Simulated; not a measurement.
# HfAg4Tl2, PBE: a self-consistent calculation at fixed positions

Program: an electronic-structure code (development build), plane waves with its own PAW datasets. The cell is a known structure type with other elements put in, then strained and with its atoms displaced. It was generated, and needn't be a real material.

## Input

Lengths are in Å, energies in eV and positions fractional. Keys for the starting density, mixing and convergence are left out.

```yaml
crystal:
  lattice:
    - [4.739444, 0.023746, 0.023097]
    - [-2.349158, 4.110103, 0.003788]
    - [0.02694, -2.716812, 8.122655]
  atoms:
    - { symbol: Hf, position: [0.056034, 0.01947, 0.97804] }
    - { symbol: Ag, position: [0.10235, 0.234648, 0.42014] }
    - { symbol: Ag, position: [0.924879, 0.790635, 0.579147] }
    - { symbol: Ag, position: [0.440915, 0.915742, 0.339589] }
    - { symbol: Ag, position: [0.519245, 0.02434, 0.721655] }
    - { symbol: Tl, position: [0.165043, 0.529574, 0.748583] }
    - { symbol: Tl, position: [0.763296, 0.492346, 0.237083] }
kpoints:
  mp_grid: { grid: [5, 5, 3], shift: [0.0, 0.5, 0.0] }
magnetization:
  spin_polarized: false
scf:
  occupations: { method: fermi_dirac }
  lower_state_search: "off"
hamiltonian:
  pseudopotentials: { kind: paw }
  xc: pbe
basis:
  ecutwfc: 420
```

## Result

- Free energy: -68966.4800 eV per cell, -9852.3543 eV per atom (its zero depends on the PAW datasets)
- Energy extrapolated to zero smearing: -68966.4093 eV per cell
- Valence electrons: 128
- k-points at the start of the run: 38
- Spin: not polarised

Electrons near each atom are the smooth valence density's integral over a sphere (radii in Å: Hf 1.40, Ag 1.40, Tl 1.40). The spheres may overlap, only waves up to 11 Å⁻¹ are summed, and the values aren't ionic charges.

| Atom | Electrons |
|---|---|
| Hf 1 | 23.58 |
| Ag 2 | 18.15 |
| Ag 3 | 18.20 |
| Ag 4 | 18.08 |
| Ag 5 | 18.48 |
| Tl 6 | 11.80 |
| Tl 7 | 11.36 |

Long-wave Fourier components of the smooth valence density, as its integral over the cell times exp(-iG·r), in electrons:

| h k l | d, Å | Re | Im |
|---|---|---|---|
| 0 0 1 | 8.132 | -19.1 | 5.77 |
| 1 0 0 | 4.077 | 20.8 | -11.7 |
| 0 0 2 | 4.066 | -2.65 | 12.3 |
| 0 1 -1 | 4.059 | 12.3 | -13.5 |
| 1 -1 0 | 4.032 | 2.87 | -5.02 |
| 0 1 0 | 3.914 | 34.9 | 3.58 |
| 1 0 -1 | 3.894 | 3.10 | -5.77 |
| 1 -1 1 | 3.884 | 10.5 | -10.5 |
| 1 0 1 | 3.437 | 8.85 | 2.18 |
| 0 1 -2 | 3.403 | 1.63 | -15.1 |
| 1 -1 -1 | 3.390 | 12.3 | -2.12 |
| 0 1 1 | 3.160 | -1.63 | 1.64 |
| 1 -1 2 | 3.142 | 31.2 | -4.90 |
| 1 0 -2 | 3.132 | 21.8 | -4.21 |

This state isn't known to be the ground state.
